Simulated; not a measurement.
# K2Sb2Mn2, r2SCAN +U: a self-consistent calculation at fixed positions

Program: an electronic-structure code (development build), plane waves with its own PAW datasets. The cell matches entry 1521901 of the Crystallography Open Database, at 1.005 times its volume per atom.

## Input

Lengths are in Å, energies in eV and positions fractional. Keys for the starting density, mixing and convergence are left out.

```yaml
crystal:
  lattice:
    - [4.636336, 0.0, 0.0]
    - [0.0, 4.636336, 0.0]
    - [0.0, 0.0, 8.13387]
  atoms:
    - { symbol: K, position: [0.0, 0.5, 0.656] }
    - { symbol: K, position: [0.5, 0.0, 0.344] }
    - { symbol: Sb, position: [0.0, 0.5, 0.196] }
    - { symbol: Sb, position: [0.5, 0.0, 0.804] }
    - { symbol: Mn, position: [0.0, 0.0, 0.0] }
    - { symbol: Mn, position: [0.5, 0.5, 0.0] }
kpoints:
  mp_grid: { grid: [4, 4, 3], shift: [0.5, 0.5, 0.5] }
magnetization:
  spin_polarized: false
scf:
  occupations: { method: fermi_dirac }
  lower_state_search: "off"
hamiltonian:
  pseudopotentials: { kind: paw }
  xc: r2scan
  hubbard:
    projectors: all-electron-ortho-atomic
    sites: [{ species: Mn, l: d, u_eff: 3.5 }]
basis:
  ecutwfc: 500
```

## Result

- Free energy: -23882.3525 eV per cell, -3980.3921 eV per atom (its zero depends on the PAW datasets)
- Energy extrapolated to zero smearing: -23882.2567 eV per cell
- Valence electrons: 78
- k-points at the start of the run: 6
- Spin: not polarised

Electrons near each atom are the smooth valence density's integral over a sphere (radii in Å: K 1.40, Sb 1.40, Mn 1.40). The spheres may overlap, only waves up to 11 Å⁻¹ are summed, and the values aren't ionic charges.

| Atom | Electrons |
|---|---|
| K 1 | 7.85 |
| K 2 | 7.85 |
| Sb 3 | 13.23 |
| Sb 4 | 13.23 |
| Mn 5 | 14.04 |
| Mn 6 | 14.04 |

Eigenvalues of the Hubbard occupation matrices (for one spin):

- Mn 5 3d: 0.16 0.39 0.39 0.97 0.97
- Mn 6 3d: 0.16 0.39 0.39 0.97 0.97

Long-wave Fourier components of the smooth valence density, as its integral over the cell times exp(-iG·r), in electrons:

| h k l | d, Å | Re | Im |
|---|---|---|---|
| 0 0 1 | 8.134 | 28.6 | 0.00 |
| 0 0 2 | 4.067 | 1.89 | 0.00 |
| 0 1 1 | 4.028 | 0.00 | 10.4 |
| 0 1 -1 | 4.028 | 0.00 | -10.4 |
| 1 0 1 | 4.028 | 0.00 | -10.4 |
| 1 0 -1 | 4.028 | 0.00 | 10.4 |
| 1 1 0 | 3.278 | -8.21 | 0.00 |
| 1 -1 0 | 3.278 | -8.21 | 0.00 |
| 0 1 2 | 3.057 | 0.00 | 20.8 |
| 0 1 -2 | 3.057 | 0.00 | -20.8 |
| 1 0 2 | 3.057 | 0.00 | -20.8 |
| 1 0 -2 | 3.057 | 0.00 | 20.8 |
| 1 1 1 | 3.041 | 20.7 | 0.00 |
| 1 1 -1 | 3.041 | 20.7 | 0.00 |

A later search on this cell and these settings reached a state 258 meV per atom lower, so the state above isn't the ground state.
